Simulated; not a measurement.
# Rb2CrF6, a composed functional: a self-consistent calculation at fixed positions

Program: an electronic-structure code (development build), plane waves with its own PAW datasets. The cell is a known structure type with other elements put in, at an estimated volume. It was generated, and needn't be a real material.

## Input

Lengths are in Å, energies in eV and positions fractional. Keys for the starting density, mixing and convergence are left out.

```yaml
crystal:
  lattice:
    - [0.0, 4.19827029, 4.19827029]
    - [4.19827029, 0.0, 4.19827029]
    - [4.19827029, 4.19827029, 0.0]
  atoms:
    - { symbol: Rb, position: [0.25, 0.25, 0.25] }
    - { symbol: Rb, position: [0.75, 0.75, 0.75] }
    - { symbol: Cr, position: [0.0, 0.0, 0.0] }
    - { symbol: F, position: [0.795, 0.205, 0.205] }
    - { symbol: F, position: [0.205, 0.795, 0.205] }
    - { symbol: F, position: [0.205, 0.795, 0.795] }
    - { symbol: F, position: [0.795, 0.205, 0.795] }
    - { symbol: F, position: [0.205, 0.205, 0.795] }
    - { symbol: F, position: [0.795, 0.795, 0.205] }
kpoints:
  mp_grid: { grid: [4, 4, 4], shift: [0.0, 0.0, 0.0] }
magnetization:
  spin_polarized: false
scf:
  occupations: { method: fermi_dirac, width: 0.0283 }
  lower_state_search: "off"
hamiltonian:
  pseudopotentials: { kind: paw }
  xc:
    exchange: { pbe: { weight: 1.0, kappa: 0.477, mu: 0.2409 } }
    correlation: pbe
basis:
  ecutwfc: 420
```

## Result

- Free energy: -14769.5973 eV per cell, -1641.0664 eV per atom (its zero depends on the PAW datasets)
- Energy extrapolated to zero smearing: -14769.5564 eV per cell
- Valence electrons: 74
- k-points at the start of the run: 8
- Spin: not polarised

Electrons near each atom are the smooth valence density's integral over a sphere (radii in Å: Rb 1.40, Cr 1.40, F 0.96). The spheres may overlap, only waves up to 11 Å⁻¹ are summed, and the values aren't ionic charges.

| Atom | Electrons |
|---|---|
| Rb 1 | 7.45 |
| Rb 2 | 7.45 |
| Cr 3 | 17.39 |
| F 4 | 6.77 |
| F 5 | 6.77 |
| F 6 | 6.77 |
| F 7 | 6.77 |
| F 8 | 6.77 |
| F 9 | 6.77 |

Long-wave Fourier components of the smooth valence density, as its integral over the cell times exp(-iG·r), in electrons:

| h k l | d, Å | Re | Im |
|---|---|---|---|
| 0 0 1 | 4.848 | 22.2 | 0.00 |
| 0 1 0 | 4.848 | 22.2 | 0.00 |
| 1 0 0 | 4.848 | 22.2 | 0.00 |
| 1 1 1 | 4.848 | 22.2 | 0.00 |
| 0 1 1 | 4.198 | 13.7 | 0.00 |
| 1 0 1 | 4.198 | 13.7 | 0.00 |
| 1 1 0 | 4.198 | 13.7 | 0.00 |
| 0 1 -1 | 2.969 | 9.83 | 0.00 |
| 1 0 -1 | 2.969 | 9.83 | 0.00 |
| 1 1 2 | 2.969 | 9.83 | 0.00 |
| 1 2 1 | 2.969 | 9.83 | 0.00 |
| 1 -1 0 | 2.969 | 9.83 | 0.00 |
| 2 1 1 | 2.969 | 9.83 | 0.00 |
| 0 1 2 | 2.532 | 6.24 | 0.00 |

This state isn't known to be the ground state.
